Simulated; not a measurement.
# NiSr15S16, PBE: a self-consistent calculation at fixed positions

Program: an electronic-structure code (development build), plane waves with its own PAW datasets. The cell is a crystal's, with a point defect. It was generated, and needn't be a real material.

## Input

Lengths are in Å, energies in eV and positions fractional. Keys for the starting density, mixing and convergence are left out.

```yaml
crystal:
  lattice:
    - [-6.06299542, 6.06299542, 6.06299542]
    - [6.06299542, -6.06299542, 6.06299542]
    - [6.06299542, 6.06299542, -6.06299542]
  atoms:
    - { symbol: Ni, position: [0.0, 0.0, 0.0], spin: 3.0 }
    - { symbol: Sr, position: [0.0, 0.25, 0.75] }
    - { symbol: Sr, position: [0.0, 0.5, 0.5] }
    - { symbol: Sr, position: [0.0, 0.75, 0.25] }
    - { symbol: Sr, position: [0.25, 0.0, 0.75] }
    - { symbol: Sr, position: [0.25, 0.25, 0.5] }
    - { symbol: Sr, position: [0.25, 0.5, 0.25] }
    - { symbol: Sr, position: [0.25, 0.75, 0.0] }
    - { symbol: Sr, position: [0.5, 0.0, 0.5] }
    - { symbol: Sr, position: [0.5, 0.25, 0.25] }
    - { symbol: Sr, position: [0.5, 0.5, 0.0] }
    - { symbol: Sr, position: [0.5, 0.75, 0.75] }
    - { symbol: Sr, position: [0.75, 0.0, 0.25] }
    - { symbol: Sr, position: [0.75, 0.25, 0.0] }
    - { symbol: Sr, position: [0.75, 0.5, 0.75] }
    - { symbol: Sr, position: [0.75, 0.75, 0.5] }
    - { symbol: S, position: [0.5, 0.5, 0.5] }
    - { symbol: S, position: [0.5, 0.75, 0.25] }
    - { symbol: S, position: [0.5, 0.0, 0.0] }
    - { symbol: S, position: [0.5, 0.25, 0.75] }
    - { symbol: S, position: [0.75, 0.5, 0.25] }
    - { symbol: S, position: [0.75, 0.75, 0.0] }
    - { symbol: S, position: [0.75, 0.0, 0.75] }
    - { symbol: S, position: [0.75, 0.25, 0.5] }
    - { symbol: S, position: [0.0, 0.5, 0.0] }
    - { symbol: S, position: [0.0, 0.75, 0.75] }
    - { symbol: S, position: [0.0, 0.0, 0.5] }
    - { symbol: S, position: [0.0, 0.25, 0.25] }
    - { symbol: S, position: [0.25, 0.5, 0.75] }
    - { symbol: S, position: [0.25, 0.75, 0.5] }
    - { symbol: S, position: [0.25, 0.0, 0.25] }
    - { symbol: S, position: [0.25, 0.25, 0.0] }
kpoints:
  mp_grid: { grid: [2, 2, 2], shift: [0.0, 0.0, 0.0] }
magnetization:
  spin_polarized: true
scf:
  occupations: { method: fermi_dirac, width: 0.0992 }
hamiltonian:
  pseudopotentials: { kind: paw }
  xc: pbe
basis:
  ecutwfc: 420
total_charge: 1
```

## Result

- Free energy: -73504.2589 eV per cell, -2297.0081 eV per atom (its zero depends on the PAW datasets)
- Energy extrapolated to zero smearing: -73504.1175 eV per cell
- Valence electrons: 263
- k-points at the start of the run: 3
- Spin: collinear

Electrons near each atom are the smooth valence density's integral over a sphere (radii in Å: Ni 1.38, Sr 1.40, S 1.32). The spheres may overlap, only waves up to 11 Å⁻¹ are summed, and the values aren't ionic charges. The spin moments are the program's own, from other spheres that don't overlap.

| Atom | Electrons | Spin moment, μB |
|---|---|---|
| Ni 1 | 16.60 | 1.41 |
| Sr 2 | 8.02 | 0.00 |
| Sr 3 | 8.01 | 0.01 |
| Sr 4 | 8.02 | 0.00 |
| Sr 5 | 8.02 | 0.00 |
| Sr 6 | 8.02 | 0.00 |
| Sr 7 | 8.02 | 0.00 |
| Sr 8 | 8.02 | 0.00 |
| Sr 9 | 8.01 | 0.01 |
| Sr 10 | 8.02 | 0.00 |
| Sr 11 | 8.01 | 0.01 |
| Sr 12 | 8.02 | 0.00 |
| Sr 13 | 8.02 | 0.00 |
| Sr 14 | 8.02 | 0.00 |
| Sr 15 | 8.02 | 0.00 |
| Sr 16 | 8.02 | 0.00 |
| S 17 | 5.33 | 0.00 |
| S 18 | 5.33 | 0.01 |
| S 19 | 5.33 | 0.00 |
| S 20 | 5.33 | 0.01 |
| S 21 | 5.33 | 0.01 |
| S 22 | 5.27 | 0.07 |
| S 23 | 5.27 | 0.07 |
| S 24 | 5.33 | 0.01 |
| S 25 | 5.33 | 0.00 |
| S 26 | 5.27 | 0.07 |
| S 27 | 5.33 | 0.00 |
| S 28 | 5.27 | 0.07 |
| S 29 | 5.33 | 0.01 |
| S 30 | 5.33 | 0.01 |
| S 31 | 5.27 | 0.07 |
| S 32 | 5.27 | 0.07 |

Long-wave Fourier components of the smooth valence density, as its integral over the cell times exp(-iG·r), in electrons:

| h k l | d, Å | Re | Im |
|---|---|---|---|
| 0 0 1 | 8.574 | 8.40 | 0.00 |
| 0 1 0 | 8.574 | 8.40 | 0.00 |
| 0 1 -1 | 8.574 | 8.40 | 0.00 |
| 1 0 0 | 8.574 | 8.40 | 0.00 |
| 1 0 -1 | 8.574 | 8.40 | 0.00 |
| 1 -1 0 | 8.574 | 8.40 | 0.00 |
| 1 1 -1 | 6.063 | 8.56 | 0.00 |
| 1 -1 1 | 6.063 | 8.56 | 0.00 |
| 1 -1 -1 | 6.063 | 8.56 | 0.00 |
| 0 1 1 | 4.950 | 8.84 | 0.00 |
| 0 1 -2 | 4.950 | 8.84 | 0.00 |
| 0 2 -1 | 4.950 | 8.84 | 0.00 |
| 1 0 1 | 4.950 | 8.84 | 0.00 |
| 1 0 -2 | 4.950 | 8.84 | 0.00 |

This state isn't known to be the ground state.
